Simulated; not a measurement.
# Sr7Se7, PBE: a self-consistent calculation at fixed positions

Program: an electronic-structure code (development build), plane waves with its own PAW datasets. The cell is a slab in vacuum. It was generated, and needn't be a real material.

## Input

Lengths are in Å, energies in eV and positions fractional. Keys for the starting density, mixing and convergence are left out.

```yaml
crystal:
  lattice:
    - [4.404775, 0.0, 0.0]
    - [2.165299, 3.934842, 0.0]
    - [0.0, 0.0, 34.763985]
  atoms:
    - { symbol: Sr, position: [0.211972, 0.27956, 0.076174] }
    - { symbol: Sr, position: [0.458243, 0.73705, 0.185229] }
    - { symbol: Sr, position: [0.830887, 0.04123, 0.28944] }
    - { symbol: Sr, position: [0.225638, 0.332492, 0.39695] }
    - { symbol: Sr, position: [0.563191, 0.788779, 0.512895] }
    - { symbol: Sr, position: [0.810099, 0.097158, 0.623939] }
    - { symbol: Sr, position: [0.143682, 0.592148, 0.744833] }
    - { symbol: Se, position: [0.508809, 0.618668, 0.032913] }
    - { symbol: Se, position: [0.8029, 0.022018, 0.139524] }
    - { symbol: Se, position: [0.15146, 0.428254, 0.246573] }
    - { symbol: Se, position: [0.430887, 0.747946, 0.346333] }
    - { symbol: Se, position: [0.917094, 0.028438, 0.466046] }
    - { symbol: Se, position: [0.125242, 0.451128, 0.567099] }
    - { symbol: Se, position: [0.494323, 0.829412, 0.683191] }
kpoints:
  mp_grid: { grid: [5, 5, 1], shift: [0.5, 0.5, 0.0] }
magnetization:
  spin_polarized: false
scf:
  occupations: { method: fermi_dirac }
  lower_state_search: "off"
hamiltonian:
  pseudopotentials: { kind: paw }
  xc: pbe
basis:
  ecutwfc: 420
```

## Result

- Free energy: -63116.5440 eV per cell, -4508.3246 eV per atom (its zero depends on the PAW datasets)
- Energy extrapolated to zero smearing: -63116.4269 eV per cell
- Valence electrons: 182
- k-points at the start of the run: 13
- Spin: not polarised

Electrons near each atom are the smooth valence density's integral over a sphere (radii in Å: Sr 1.40, Se 1.40). The spheres may overlap, only waves up to 11 Å⁻¹ are summed, and the values aren't ionic charges.

| Atom | Electrons |
|---|---|
| Sr 1 | 8.04 |
| Sr 2 | 8.02 |
| Sr 3 | 8.05 |
| Sr 4 | 7.98 |
| Sr 5 | 8.05 |
| Sr 6 | 7.98 |
| Sr 7 | 7.92 |
| Se 8 | 14.90 |
| Se 9 | 15.07 |
| Se 10 | 15.11 |
| Se 11 | 15.08 |
| Se 12 | 15.05 |
| Se 13 | 15.04 |
| Se 14 | 14.99 |

Long-wave Fourier components of the smooth valence density, as its integral over the cell times exp(-iG·r), in electrons:

| h k l | d, Å | Re | Im |
|---|---|---|---|
| 0 0 1 | 34.764 | -34.4 | -38.5 |
| 0 0 2 | 17.382 | -2.18 | -37.8 |
| 0 0 3 | 11.588 | 11.4 | -12.1 |
| 0 0 4 | 8.691 | 8.62 | -7.05 |
| 0 0 5 | 6.953 | -11.1 | -4.50 |
| 0 0 6 | 5.794 | 5.89 | -14.8 |
| 0 0 7 | 4.966 | 6.67 | -9.70 |
| 0 0 8 | 4.346 | 2.51 | -3.22 |
| 0 1 0 | 3.935 | 0.89 | 18.1 |
| 0 1 1 | 3.910 | -16.7 | -3.26 |
| 0 1 -1 | 3.910 | -2.96 | 1.71 |
| 0 0 9 | 3.863 | 3.58 | -45.0 |
| 1 0 0 | 3.859 | -5.50 | -10.8 |
| 0 1 2 | 3.838 | -0.85 | -9.94 |

This state isn't known to be the ground state.
